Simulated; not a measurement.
# IPd, LDA: a self-consistent calculation at fixed positions

Program: an electronic-structure code (development build), plane waves with its own PAW datasets. The cell is a known structure type with other elements put in, at an estimated volume. It was generated, and needn't be a real material.

## Input

Lengths are in Å, energies in eV and positions fractional. Keys for the starting density, mixing and convergence are left out.

```yaml
crystal:
  lattice:
    - [0.0, 2.9660493, 2.9660493]
    - [2.9660493, 0.0, 2.9660493]
    - [2.9660493, 2.9660493, 0.0]
  atoms:
    - { symbol: I, position: [0.5, 0.5, 0.5] }
    - { symbol: Pd, position: [0.0, 0.0, 0.0], spin: 1, spin_axis: [1.0, 0.0, 0.0] }
kpoints:
  mp_grid: { grid: [5, 5, 5], shift: [0.0, 0.0, 0.0] }
magnetization:
  noncollinear: true
  spin_orbit: false
  spin_spiral: { q: [0.0, 0.0, 0.0] }
scf:
  occupations: { method: fermi_dirac }
hamiltonian:
  pseudopotentials: { kind: paw }
  xc: lda
basis:
  ecutwfc: 420
```

## Result

- Free energy: -14200.2303 eV per cell, -7100.1152 eV per atom (its zero depends on the PAW datasets)
- Energy extrapolated to zero smearing: -14200.2121 eV per cell
- Valence electrons: 35
- k-points at the start of the run: 10
- Spin: spinor wavefunctions, with every site's spin moment under 0.01 μB

Electrons near each atom are the smooth valence density's integral over a sphere (radii in Å: I 1.40, Pd 1.40). The spheres may overlap, only waves up to 11 Å⁻¹ are summed, and the values aren't ionic charges.

| Atom | Electrons |
|---|---|
| I 1 | 14.99 |
| Pd 2 | 17.05 |

Long-wave Fourier components of the smooth valence density, as its integral over the cell times exp(-iG·r), in electrons:

| h k l | d, Å | Re | Im |
|---|---|---|---|
| 0 1 0 | 3.425 | 1.64 | 0.00 |
| 1 0 0 | 3.425 | 1.64 | 0.00 |
| 0 0 1 | 3.425 | 1.64 | 0.00 |
| 1 1 1 | 3.425 | 1.64 | 0.00 |
| 0 1 1 | 2.966 | 21.5 | 0.00 |
| 1 0 1 | 2.966 | 21.5 | 0.00 |
| 1 1 0 | 2.966 | 21.5 | 0.00 |
| 1 -1 0 | 2.097 | 14.9 | 0.00 |
| 0 1 -1 | 2.097 | 14.9 | 0.00 |
| 1 0 -1 | 2.097 | 14.9 | 0.00 |
| 1 2 1 | 2.097 | 14.9 | 0.00 |
| 2 1 1 | 2.097 | 14.9 | 0.00 |
| 1 1 2 | 2.097 | 14.9 | 0.00 |
| 0 2 1 | 1.789 | 0.63 | 0.00 |

This state isn't known to be the ground state.
